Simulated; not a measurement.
# F4C2Cr2, PBE: a self-consistent calculation at fixed positions

Program: an electronic-structure code (development build), plane waves with its own PAW datasets. The cell is disordered. It was generated, and needn't be a real material.

## Input

Lengths are in Å, energies in eV and positions fractional. Keys for the starting density, mixing and convergence are left out.

```yaml
crystal:
  lattice:
    - [4.56189, -0.016926, -0.460836]
    - [-0.270734, 4.62991, -0.231823]
    - [0.594747, -0.399816, 4.892693]
  atoms:
    - { symbol: F, position: [0.378935, 0.731293, 0.908473] }
    - { symbol: F, position: [0.975037, 0.622675, 0.874803] }
    - { symbol: F, position: [0.678231, 0.677923, 0.151499] }
    - { symbol: F, position: [0.304551, 0.1165, 0.855371] }
    - { symbol: C, position: [0.675739, 0.365921, 0.615846] }
    - { symbol: C, position: [0.733108, 0.874736, 0.587469] }
    - { symbol: Cr, position: [0.812529, 0.173211, 0.075689] }
    - { symbol: Cr, position: [0.221922, 0.630329, 0.420697] }
kpoints:
  mp_grid: { grid: [4, 4, 4], shift: [0.5, 0.5, 0.5] }
magnetization:
  spin_polarized: false
scf:
  occupations: { method: fermi_dirac }
  lower_state_search: "off"
hamiltonian:
  pseudopotentials: { kind: paw }
  xc: pbe
basis:
  ecutwfc: 420
```

## Result

- Free energy: -10467.2794 eV per cell, -1308.4099 eV per atom (its zero depends on the PAW datasets)
- Energy extrapolated to zero smearing: -10467.0151 eV per cell
- Valence electrons: 64
- k-points at the start of the run: 32
- Spin: not polarised

Electrons near each atom are the smooth valence density's integral over a sphere (radii in Å: F 0.96, C 1.06, Cr 1.40). The spheres may overlap, only waves up to 11 Å⁻¹ are summed, and the values aren't ionic charges.

| Atom | Electrons |
|---|---|
| F 1 | 6.58 |
| F 2 | 6.59 |
| F 3 | 6.61 |
| F 4 | 6.57 |
| C 5 | 3.00 |
| C 6 | 3.02 |
| Cr 7 | 12.49 |
| Cr 8 | 12.49 |

Long-wave Fourier components of the smooth valence density, as its integral over the cell times exp(-iG·r), in electrons:

| h k l | d, Å | Re | Im |
|---|---|---|---|
| 0 0 1 | 4.898 | 12.5 | 0.83 |
| 0 1 0 | 4.593 | -5.69 | 10.1 |
| 1 0 0 | 4.577 | 1.42 | 1.38 |
| 0 1 -1 | 3.604 | 6.64 | -9.61 |
| 1 0 1 | 3.366 | 7.58 | 8.65 |
| 1 -1 0 | 3.334 | -12.8 | 7.31 |
| 1 0 -1 | 3.323 | -6.17 | 11.0 |
| 1 1 0 | 3.158 | 7.03 | 1.89 |
| 0 1 1 | 3.144 | 8.17 | -2.71 |
| 1 -1 1 | 2.906 | 10.9 | -0.76 |
| 1 1 -1 | 2.763 | -2.94 | -2.86 |
| 1 -1 -1 | 2.627 | -9.45 | -0.27 |
| 1 1 1 | 2.557 | 0.28 | -17.4 |
| 0 0 2 | 2.449 | 9.19 | 6.68 |

This state isn't known to be the ground state.
